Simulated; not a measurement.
# Au2Ho2I6, r2SCAN: a self-consistent calculation at fixed positions

Program: an electronic-structure code (development build), plane waves with its own PAW datasets. The cell is a known structure type with other elements put in, at an estimated volume. It was generated, and needn't be a real material.

## Input

Lengths are in Å, energies in eV and positions fractional. Keys for the starting density, mixing and convergence are left out.

```yaml
crystal:
  lattice:
    - [3.25198066, 3.82520043, 5.69238322]
    - [3.25198066, -3.82520043, 5.69238322]
    - [8.41524914, 0.0, 0.0]
  atoms:
    - { symbol: Au, position: [0.0, 0.0, 0.0] }
    - { symbol: Au, position: [0.5, 0.5, 0.5] }
    - { symbol: Ho, position: [0.7328, 0.7328, 0.7643] }
    - { symbol: Ho, position: [0.2672, 0.2672, 0.2357] }
    - { symbol: I, position: [0.27012, 0.80132, 0.18228] }
    - { symbol: I, position: [0.19868, 0.72988, 0.81772] }
    - { symbol: I, position: [0.72988, 0.19868, 0.81772] }
    - { symbol: I, position: [0.80132, 0.27012, 0.18228] }
    - { symbol: I, position: [0.71716, 0.71716, 0.35074] }
    - { symbol: I, position: [0.28284, 0.28284, 0.64926] }
kpoints:
  mp_grid: { grid: [3, 3, 3], shift: [0.5, 0.5, 0.5] }
magnetization:
  spin_polarized: false
scf:
  occupations: { method: fermi_dirac, width: 0.0133 }
  lower_state_search: standard
hamiltonian:
  pseudopotentials: { kind: paw }
  xc: r2scan
basis:
  ecutwfc: 500
```

## Result

- Free energy: -94154.7556 eV per cell, -9415.4756 eV per atom (its zero depends on the PAW datasets)
- Energy extrapolated to zero smearing: -94154.7033 eV per cell
- Valence electrons: 182
- k-points at the start of the run: 10
- Spin: not polarised

Electrons near each atom are the smooth valence density's integral over a sphere (radii in Å: Au 1.40, Ho 1.40, I 1.40). The spheres may overlap, only waves up to 11 Å⁻¹ are summed, and the values aren't ionic charges.

| Atom | Electrons |
|---|---|
| Au 1 | 18.20 |
| Au 2 | 18.04 |
| Ho 3 | 18.77 |
| Ho 4 | 18.77 |
| I 5 | 15.19 |
| I 6 | 15.19 |
| I 7 | 15.19 |
| I 8 | 15.19 |
| I 9 | 15.19 |
| I 10 | 15.19 |

Long-wave Fourier components of the smooth valence density, as its integral over the cell times exp(-iG·r), in electrons:

| h k l | d, Å | Re | Im |
|---|---|---|---|
| 0 0 1 | 7.307 | 10.6 | 0.00 |
| 0 1 0 | 6.350 | -4.46 | 0.00 |
| 1 0 0 | 6.350 | -4.46 | 0.00 |
| 1 1 1 | 6.233 | 9.65 | 0.00 |
| 1 1 0 | 5.692 | 23.7 | 0.00 |
| 0 1 1 | 5.625 | 24.5 | 0.00 |
| 1 0 1 | 5.625 | 24.5 | 0.00 |
| 0 1 -1 | 4.246 | 47.2 | 0.00 |
| 1 0 -1 | 4.246 | 47.2 | 0.00 |
| 1 1 2 | 4.150 | 31.1 | 0.00 |
| 1 -1 0 | 3.825 | 35.6 | 0.00 |
| 1 2 1 | 3.794 | 32.6 | 0.00 |
| 2 1 1 | 3.794 | 32.6 | 0.00 |
| 1 1 -1 | 3.690 | 47.5 | 0.00 |

This state isn't known to be the ground state.
